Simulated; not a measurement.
# Sb2Te2O10, PBE: a self-consistent calculation at fixed positions

Program: an electronic-structure code (development build), plane waves with its own PAW datasets. The cell is a known structure type with other elements put in, at an estimated volume. It was generated, and needn't be a real material.

## Input

Lengths are in Å, energies in eV and positions fractional. Keys for the starting density, mixing and convergence are left out.

```yaml
crystal:
  lattice:
    - [3.636336, 4.301382, 0.0]
    - [3.636336, -4.301382, 0.0]
    - [3.296006, 0.0, -6.787841]
  atoms:
    - { symbol: Sb, position: [0.0, 0.0, 0.0] }
    - { symbol: Sb, position: [0.0, 0.0, 0.5] }
    - { symbol: Te, position: [0.3348, 0.6652, 0.75] }
    - { symbol: Te, position: [0.6652, 0.3348, 0.25] }
    - { symbol: O, position: [0.8635, 0.3133, 0.3746] }
    - { symbol: O, position: [0.6867, 0.1365, 0.1254] }
    - { symbol: O, position: [0.1365, 0.6867, 0.6254] }
    - { symbol: O, position: [0.3133, 0.8635, 0.8746] }
    - { symbol: O, position: [0.6288, 0.7408, 0.5988] }
    - { symbol: O, position: [0.2592, 0.3712, 0.9012] }
    - { symbol: O, position: [0.3712, 0.2592, 0.4012] }
    - { symbol: O, position: [0.7408, 0.6288, 0.0988] }
    - { symbol: O, position: [0.9105, 0.0895, 0.75] }
    - { symbol: O, position: [0.0895, 0.9105, 0.25] }
kpoints:
  mp_grid: { grid: [4, 4, 3], shift: [0.5, 0.5, 0.5] }
magnetization:
  spin_polarized: false
scf:
  occupations: { method: gaussian, width: 0.2941 }
  lower_state_search: "off"
hamiltonian:
  pseudopotentials: { kind: paw }
  xc: pbe
basis:
  ecutwfc: 420
```

## Result

- Free energy: -32581.2810 eV per cell, -2327.2344 eV per atom (its zero depends on the PAW datasets)
- Energy extrapolated to zero smearing: -32581.2430 eV per cell
- Valence electrons: 122
- k-points at the start of the run: 16
- Spin: not polarised

Electrons near each atom are the smooth valence density's integral over a sphere (radii in Å: Sb 1.40, Te 1.40, O 0.95). The spheres may overlap, only waves up to 11 Å⁻¹ are summed, and the values aren't ionic charges.

| Atom | Electrons |
|---|---|
| Sb 1 | 13.32 |
| Sb 2 | 13.32 |
| Te 3 | 17.85 |
| Te 4 | 17.85 |
| O 5 | 5.98 |
| O 6 | 5.98 |
| O 7 | 5.98 |
| O 8 | 5.98 |
| O 9 | 6.02 |
| O 10 | 6.02 |
| O 11 | 6.02 |
| O 12 | 6.02 |
| O 13 | 5.65 |
| O 14 | 5.65 |

Long-wave Fourier components of the smooth valence density, as its integral over the cell times exp(-iG·r), in electrons:

| h k l | d, Å | Re | Im |
|---|---|---|---|
| 0 1 0 | 5.207 | 15.1 | 0.00 |
| 1 0 0 | 5.207 | 15.1 | 0.00 |
| 0 1 1 | 5.070 | -27.8 | 0.00 |
| 1 0 1 | 5.070 | 27.8 | 0.00 |
| 1 -1 0 | 4.301 | 11.1 | 0.00 |
| 1 -1 1 | 3.633 | -30.4 | 0.00 |
| 1 -1 -1 | 3.633 | 30.4 | 0.00 |
| 0 1 -1 | 3.575 | 28.1 | 0.00 |
| 1 0 -1 | 3.575 | -28.1 | 0.00 |
| 0 1 2 | 3.443 | 36.3 | 0.00 |
| 1 0 2 | 3.443 | 36.3 | 0.00 |
| 0 0 2 | 3.394 | -4.74 | 0.00 |
| 1 1 0 | 3.271 | 43.1 | 0.00 |
| 1 1 2 | 3.138 | -10.7 | 0.00 |

This state isn't known to be the ground state.
